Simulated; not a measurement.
# Sr4Li4Sb4, PBEsol: a self-consistent calculation at fixed positions

Program: an electronic-structure code (development build), plane waves with its own PAW datasets. The cell is a known structure type with other elements put in, at an estimated volume, with no exact symmetry. It was generated, and needn't be a real material.

## Input

Lengths are in Å, energies in eV and positions fractional. Keys for the starting density, mixing and convergence are left out.

```yaml
crystal:
  lattice:
    - [7.89239783, 0.03531709, 0.01658701]
    - [0.02114737, 4.83615008, -0.11603131]
    - [0.01743466, -0.20368629, 8.19513052]
  atoms:
    - { symbol: Sr, position: [0.007352, 0.235073, 0.283859] }
    - { symbol: Sr, position: [0.493441, 0.752817, 0.784821] }
    - { symbol: Sr, position: [0.502082, 0.256991, 0.206239] }
    - { symbol: Sr, position: [0.002059, 0.751937, 0.708867] }
    - { symbol: Li, position: [0.33819, 0.742528, 0.424337] }
    - { symbol: Li, position: [0.161928, 0.250321, 0.919102] }
    - { symbol: Li, position: [0.841633, 0.752005, 0.076235] }
    - { symbol: Li, position: [0.670747, 0.245638, 0.574144] }
    - { symbol: Sb, position: [0.27368, 0.250605, 0.600477] }
    - { symbol: Sb, position: [0.221154, 0.768151, 0.086087] }
    - { symbol: Sb, position: [0.780991, 0.25216, 0.900444] }
    - { symbol: Sb, position: [0.717849, 0.751221, 0.402997] }
kpoints:
  mp_grid: { grid: [3, 4, 3], shift: [0.0, 0.0, 0.0] }
magnetization:
  spin_polarized: false
scf:
  occupations: { method: cold, width: 0.012 }
  lower_state_search: "off"
hamiltonian:
  pseudopotentials: { kind: paw }
  xc: pbesol
basis:
  ecutwfc: 420
```

## Result

- Free energy: -40424.7770 eV per cell, -3368.7314 eV per atom (its zero depends on the PAW datasets)
- Energy extrapolated to zero smearing: -40424.7770 eV per cell
- Valence electrons: 112
- k-points at the start of the run: 19
- Spin: not polarised

Electrons near each atom are the smooth valence density's integral over a sphere (radii in Å: Sr 1.40, Li 1.40, Sb 1.40). The spheres may overlap, only waves up to 11 Å⁻¹ are summed, and the values aren't ionic charges.

| Atom | Electrons |
|---|---|
| Sr 1 | 8.05 |
| Sr 2 | 8.05 |
| Sr 3 | 8.04 |
| Sr 4 | 8.05 |
| Li 5 | 2.68 |
| Li 6 | 2.75 |
| Li 7 | 2.70 |
| Li 8 | 2.70 |
| Sb 9 | 13.25 |
| Sb 10 | 13.26 |
| Sb 11 | 13.24 |
| Sb 12 | 13.24 |

Long-wave Fourier components of the smooth valence density, as the integral over the cell of the density times exp(-iG·r), in electrons:

| h k l | d, Å | Re | Im |
|---|---|---|---|
| 0 0 1 | 8.188 | 0.70 | 1.32 |
| 1 0 0 | 7.892 | 0.53 | -0.85 |
| 1 0 1 | 5.695 | 5.94 | -0.16 |
| 1 0 -1 | 5.669 | 3.90 | -1.21 |
| 0 1 0 | 4.832 | 1.81 | -0.04 |
| 0 1 -1 | 4.253 | -4.22 | 0.64 |
| 1 1 0 | 4.137 | 1.17 | -1.94 |
| 1 -1 0 | 4.104 | 0.96 | -0.37 |
| 0 0 2 | 4.094 | -1.18 | -0.46 |
| 0 1 1 | 4.075 | 5.89 | -1.15 |
| 2 0 0 | 3.946 | -20.6 | -1.04 |
| 1 1 -1 | 3.753 | 28.5 | -0.69 |
| 1 -1 1 | 3.735 | -28.5 | -3.86 |
| 1 0 2 | 3.641 | -31.8 | -0.85 |

This state isn't known to be the ground state.
